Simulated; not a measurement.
# Ho4InSn4Co2, r2SCAN: a self-consistent calculation at fixed positions

Program: an electronic-structure code (development build), plane waves with its own PAW datasets. The cell is a known structure type with other elements put in, at an estimated volume. It was generated, and needn't be a real material.

## Input

Lengths are in Å, energies in eV and positions fractional. Keys for the starting density, mixing and convergence are left out.

```yaml
crystal:
  lattice:
    - [0.0, 4.462142, 0.0]
    - [8.14666, -2.231071, 0.0]
    - [2.364179, 0.0, -7.025025]
  atoms:
    - { symbol: Ho, position: [0.40864, 0.81728, 0.38996] }
    - { symbol: Ho, position: [0.59136, 0.18272, 0.61004] }
    - { symbol: Ho, position: [0.34464, 0.68928, 0.93711] }
    - { symbol: Ho, position: [0.65536, 0.31072, 0.06289] }
    - { symbol: In, position: [0.0, 0.0, 0.0] }
    - { symbol: Sn, position: [0.20256, 0.40512, 0.7317] }
    - { symbol: Sn, position: [0.79744, 0.59488, 0.2683] }
    - { symbol: Sn, position: [0.06447, 0.12894, 0.338] }
    - { symbol: Sn, position: [0.93553, 0.87106, 0.662] }
    - { symbol: Co, position: [0.21701, 0.43402, 0.3573] }
    - { symbol: Co, position: [0.78299, 0.56598, 0.6427] }
kpoints:
  mp_grid: { grid: [4, 3, 3], shift: [0.5, 0.5, 0.5] }
magnetization:
  spin_polarized: false
scf:
  occupations: { method: fermi_dirac }
  lower_state_search: standard
hamiltonian:
  pseudopotentials: { kind: paw }
  xc: r2scan
basis:
  ecutwfc: 500
```

## Result

- Free energy: -85346.6410 eV per cell, -7758.7855 eV per atom (its zero depends on the PAW datasets)
- Energy extrapolated to zero smearing: -85345.8120 eV per cell
- Valence electrons: 187
- k-points at the start of the run: 18
- Spin: not polarised

Electrons near each atom are the smooth valence density's integral over a sphere (radii in Å: Ho 1.40, In 1.40, Sn 1.40, Co 1.39). The spheres may overlap, only waves up to 11 Å⁻¹ are summed, and the values aren't ionic charges.

| Atom | Electrons |
|---|---|
| Ho 1 | 18.90 |
| Ho 2 | 18.90 |
| Ho 3 | 18.90 |
| Ho 4 | 18.90 |
| In 5 | 11.44 |
| Sn 6 | 12.48 |
| Sn 7 | 12.48 |
| Sn 8 | 12.56 |
| Sn 9 | 12.56 |
| Co 10 | 16.64 |
| Co 11 | 16.64 |

Long-wave Fourier components of the smooth valence density, as its integral over the cell times exp(-iG·r), in electrons:

| h k l | d, Å | Re | Im |
|---|---|---|---|
| 0 1 0 | 7.721 | -19.9 | 0.00 |
| 0 0 1 | 7.025 | -18.7 | 0.00 |
| 0 1 1 | 6.290 | -4.75 | 0.00 |
| 0 1 -1 | 4.527 | 2.14 | 0.00 |
| 1 0 0 | 4.287 | -4.90 | 0.00 |
| 1 -1 0 | 4.287 | -4.91 | 0.00 |
| 0 2 1 | 3.958 | -3.56 | 0.00 |
| 0 2 0 | 3.861 | -8.91 | 0.00 |
| 1 0 1 | 3.812 | -11.0 | 0.00 |
| 1 -1 -1 | 3.812 | -11.0 | 0.00 |
| 0 1 2 | 3.668 | -8.23 | 0.00 |
| 1 0 -1 | 3.523 | 9.69 | 0.00 |
| 1 -1 1 | 3.523 | 9.68 | 0.00 |
| 0 0 2 | 3.513 | 2.64 | 0.00 |

This state isn't known to be the ground state.
